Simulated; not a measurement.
# PdFe3, a composed functional: a self-consistent calculation at fixed positions

Program: an electronic-structure code (development build), plane waves with its own PAW datasets. The cell is a known structure type with other elements put in, then strained and with its atoms displaced. It was generated, and needn't be a real material.

## Input

Lengths are in Å, energies in eV and positions fractional. Keys for the starting density, mixing and convergence are left out.

```yaml
crystal:
  lattice:
    - [3.593458, 0.005148, -0.002146]
    - [0.005148, 3.569275, 0.011359]
    - [-0.002146, 0.011359, 3.577308]
  atoms:
    - { symbol: Pd, position: [0.984841, 0.986647, 0.038956] }
    - { symbol: Fe, position: [0.015621, 0.510805, 0.512246] }
    - { symbol: Fe, position: [0.469394, 0.013627, 0.501955] }
    - { symbol: Fe, position: [0.545106, 0.52862, 0.003537] }
kpoints:
  mp_grid: { grid: [5, 5, 5], shift: [0.0, 0.0, 0.5] }
magnetization:
  spin_polarized: false
scf:
  occupations: { method: methfessel_paxton, width: 0.0778 }
  lower_state_search: "off"
hamiltonian:
  pseudopotentials: { kind: paw }
  xc:
    exchange: { pbe: { weight: 1.0, kappa: 0.928, mu: 0.2005 } }
    correlation: pbe
basis:
  ecutwfc: 420
```

## Result

- Free energy: -20382.2780 eV per cell, -5095.5695 eV per atom (its zero depends on the PAW datasets)
- Energy extrapolated to zero smearing: -20382.2787 eV per cell
- Valence electrons: 66
- k-points at the start of the run: 63
- Spin: not polarised

Electrons near each atom are the smooth valence density's integral over a sphere (radii in Å: Pd 1.40, Fe 1.40). The spheres may overlap, only waves up to 11 Å⁻¹ are summed, and the values aren't ionic charges.

| Atom | Electrons |
|---|---|
| Pd 1 | 17.88 |
| Fe 2 | 16.17 |
| Fe 3 | 16.15 |
| Fe 4 | 16.21 |

Long-wave Fourier components of the smooth valence density, as the integral over the cell of the density times exp(-iG·r), in electrons:

| h k l | d, Å | Re | Im |
|---|---|---|---|
| 1 0 0 | 3.593 | 1.18 | 1.13 |
| 0 0 1 | 3.577 | 0.20 | -2.34 |
| 0 1 0 | 3.569 | 0.69 | 3.12 |
| 1 0 -1 | 2.537 | -0.75 | 8.29 |
| 1 1 0 | 2.536 | -1.35 | -2.22 |
| 0 1 1 | 2.535 | -0.29 | -0.01 |
| 1 0 1 | 2.534 | 0.04 | 5.24 |
| 1 -1 0 | 2.529 | 0.02 | -3.45 |
| 0 1 -1 | 2.519 | -0.70 | 5.64 |
| 1 1 1 | 2.072 | 32.3 | -5.80 |
| 1 -1 -1 | 2.070 | 32.9 | 4.12 |
| 1 1 -1 | 2.065 | 31.9 | -0.26 |
| 1 -1 1 | 2.060 | 32.7 | -1.51 |
| 2 0 0 | 1.797 | 26.5 | -1.50 |

This state isn't known to be the ground state. Spin polarisation was switched off, and a magnetic state may lie much lower.
